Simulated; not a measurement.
# OsHf, r2SCAN: a self-consistent calculation at fixed positions

Program: an electronic-structure code (development build), plane waves with its own PAW datasets. The cell is a known structure type with other elements put in, at an estimated volume. It was generated, and needn't be a real material.

## Input

Lengths are in Å, energies in eV and positions fractional. Keys for the starting density, mixing and convergence are left out.

```yaml
crystal:
  lattice:
    - [3.19932707, 0.0, 0.0]
    - [0.0, 3.19932707, 0.0]
    - [0.0, 0.0, 3.19932707]
  atoms:
    - { symbol: Os, position: [0.5, 0.5, 0.5] }
    - { symbol: Hf, position: [0.0, 0.0, 0.0] }
kpoints:
  mp_grid: { grid: [6, 6, 6], shift: [0.0, 0.0, 0.0] }
magnetization:
  spin_polarized: false
scf:
  occupations: { method: fermi_dirac }
  lower_state_search: "off"
hamiltonian:
  pseudopotentials: { kind: paw }
  xc: r2scan
basis:
  ecutwfc: 500
```

## Result

- Free energy: -27132.1591 eV per cell, -13566.0796 eV per atom (its zero depends on the PAW datasets)
- Energy extrapolated to zero smearing: -27132.1539 eV per cell
- Valence electrons: 42
- k-points at the start of the run: 20
- Spin: not polarised

Electrons near each atom are the smooth valence density's integral over a sphere (radii in Å: Os 1.40, Hf 1.40). The spheres may overlap, only waves up to 11 Å⁻¹ are summed, and the values aren't ionic charges.

| Atom | Electrons |
|---|---|
| Os 1 | 15.06 |
| Hf 2 | 24.31 |

Long-wave Fourier components of the smooth valence density, as its integral over the cell times exp(-iG·r), in electrons:

| h k l | d, Å | Re | Im |
|---|---|---|---|
| 0 0 1 | 3.199 | 8.43 | 0.00 |
| 0 1 0 | 3.199 | 8.43 | 0.00 |
| 1 0 0 | 3.199 | 8.43 | 0.00 |
| 0 1 1 | 2.262 | 20.1 | 0.00 |
| 0 1 -1 | 2.262 | 20.1 | 0.00 |
| 1 0 1 | 2.262 | 20.1 | 0.00 |
| 1 0 -1 | 2.262 | 20.1 | 0.00 |
| 1 1 0 | 2.262 | 20.1 | 0.00 |
| 1 -1 0 | 2.262 | 20.1 | 0.00 |
| 1 1 1 | 1.847 | 6.71 | 0.00 |
| 1 1 -1 | 1.847 | 6.71 | 0.00 |
| 1 -1 1 | 1.847 | 6.71 | 0.00 |
| 1 -1 -1 | 1.847 | 6.71 | 0.00 |
| 0 0 2 | 1.600 | 11.8 | 0.00 |

This state isn't known to be the ground state.
